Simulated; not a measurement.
# PdGd, r2SCAN: a self-consistent calculation at fixed positions

Program: an electronic-structure code (development build), plane waves with its own PAW datasets. The cell is a known structure type with other elements put in, at an estimated volume. It was generated, and needn't be a real material.

## Input

Lengths are in Å, energies in eV and positions fractional. Keys for the starting density, mixing and convergence are left out.

```yaml
crystal:
  lattice:
    - [3.540423, 0.0, 0.0]
    - [0.0, 3.540423, 0.0]
    - [0.0, 0.0, 3.540423]
  atoms:
    - { symbol: Pd, position: [0.0, 0.0, 0.0] }
    - { symbol: Gd, position: [0.5, 0.5, 0.5] }
kpoints:
  mp_grid: { grid: [5, 5, 5], shift: [0.0, 0.0, 0.0] }
magnetization:
  spin_polarized: false
scf:
  occupations: { method: fermi_dirac }
  lower_state_search: "off"
hamiltonian:
  pseudopotentials: { kind: paw }
  xc: r2scan
basis:
  ecutwfc: 500
```

## Result

- Free energy: -16324.7474 eV per cell, -8162.3737 eV per atom (its zero depends on the PAW datasets)
- Energy extrapolated to zero smearing: -16324.5921 eV per cell
- Valence electrons: 36
- k-points at the start of the run: 10
- Spin: not polarised

Electrons near each atom are the smooth valence density's integral over a sphere (radii in Å: Pd 1.40, Gd 1.40). The spheres may overlap, only waves up to 11 Å⁻¹ are summed, and the values aren't ionic charges.

| Atom | Electrons |
|---|---|
| Pd 1 | 17.32 |
| Gd 2 | 15.84 |

Long-wave Fourier components of the smooth valence density, as the integral over the cell of the density times exp(-iG·r), in electrons:

| h k l | d, Å | Re | Im |
|---|---|---|---|
| 0 0 1 | 3.540 | 1.25 | 0.00 |
| 0 1 0 | 3.540 | 1.25 | 0.00 |
| 1 0 0 | 3.540 | 1.25 | 0.00 |
| 0 1 1 | 2.503 | 18.7 | 0.00 |
| 0 1 -1 | 2.503 | 18.7 | 0.00 |
| 1 0 1 | 2.503 | 18.7 | 0.00 |
| 1 0 -1 | 2.503 | 18.7 | 0.00 |
| 1 1 0 | 2.503 | 18.7 | 0.00 |
| 1 -1 0 | 2.503 | 18.7 | 0.00 |
| 1 1 1 | 2.044 | 0.66 | 0.00 |
| 1 1 -1 | 2.044 | 0.66 | 0.00 |
| 1 -1 1 | 2.044 | 0.66 | 0.00 |
| 1 -1 -1 | 2.044 | 0.66 | 0.00 |
| 0 0 2 | 1.770 | 11.3 | 0.00 |

A later search on this cell and these settings reached a state 448 meV per atom lower, so the state above isn't the ground state. Spin polarisation was switched off, and a magnetic state may lie much lower.
